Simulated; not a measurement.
# Cl2Na6, a composed functional: a self-consistent calculation at fixed positions

Program: an electronic-structure code (development build), plane waves with its own PAW datasets. The cell is a known structure type with other elements put in, at an estimated volume, with no exact symmetry. It was generated, and needn't be a real material.

## Input

Lengths are in Å, energies in eV and positions fractional. Keys for the starting density, mixing and convergence are left out.

```yaml
crystal:
  lattice:
    - [5.20573847, 0.04355734, -0.04283445]
    - [-2.56514751, 4.50390786, -0.00543717]
    - [-0.07561743, -0.05473962, 9.05841997]
  atoms:
    - { symbol: Cl, position: [0.303414, 0.629632, 0.234378] }
    - { symbol: Cl, position: [0.724188, 0.371146, 0.751395] }
    - { symbol: Na, position: [0.982937, 0.012955, 0.288577] }
    - { symbol: Na, position: [0.98314, 0.991672, 0.767656] }
    - { symbol: Na, position: [0.285358, 0.686325, 0.598653] }
    - { symbol: Na, position: [0.692432, 0.306517, 0.068812] }
    - { symbol: Na, position: [0.385182, 0.637817, 0.899333] }
    - { symbol: Na, position: [0.716887, 0.379258, 0.397344] }
kpoints:
  mp_grid: { grid: [4, 4, 2], shift: [0.0, 0.5, 0.5] }
magnetization:
  spin_polarized: false
scf:
  occupations: { method: fermi_dirac, width: 0.0452 }
  lower_state_search: "off"
hamiltonian:
  pseudopotentials: { kind: paw }
  xc: { exchange: { rpw86: 0.31, rpbe: 0.69 }, correlation: lyp }
basis:
  ecutwfc: 420
```

## Result

- Free energy: -11132.4362 eV per cell, -1391.5545 eV per atom (its zero depends on the PAW datasets)
- Energy extrapolated to zero smearing: -11132.4280 eV per cell
- Valence electrons: 68
- k-points at the start of the run: 16
- Spin: not polarised

Electrons near each atom are the smooth valence density's integral over a sphere (radii in Å: Cl 1.28, Na 1.40). The spheres may overlap, only waves up to 11 Å⁻¹ are summed, and the values aren't ionic charges.

| Atom | Electrons |
|---|---|
| Cl 1 | 6.18 |
| Cl 2 | 6.21 |
| Na 3 | 8.27 |
| Na 4 | 8.29 |
| Na 5 | 8.26 |
| Na 6 | 8.24 |
| Na 7 | 8.28 |
| Na 8 | 8.26 |

Long-wave Fourier components of the smooth valence density, as its integral over the cell times exp(-iG·r), in electrons:

| h k l | d, Å | Re | Im |
|---|---|---|---|
| 0 0 1 | 9.057 | 0.44 | 1.52 |
| 1 0 0 | 4.544 | 1.04 | 3.94 |
| 0 0 2 | 4.529 | -12.5 | 5.87 |
| 0 1 0 | 4.525 | -7.89 | 0.26 |
| 1 -1 0 | 4.480 | -6.34 | 2.88 |
| 1 0 -1 | 4.095 | -10.2 | 3.13 |
| 0 1 -1 | 4.067 | 6.13 | -2.68 |
| 1 0 1 | 4.029 | -0.64 | 0.69 |
| 0 1 1 | 4.029 | -7.92 | -2.75 |
| 1 -1 -1 | 4.029 | 5.04 | 2.52 |
| 1 -1 1 | 4.002 | -1.82 | 3.87 |
| 1 0 -2 | 3.241 | -9.81 | -1.02 |
| 0 1 -2 | 3.220 | -13.7 | -2.16 |
| 1 -1 -2 | 3.198 | -14.0 | -13.5 |

This state isn't known to be the ground state.
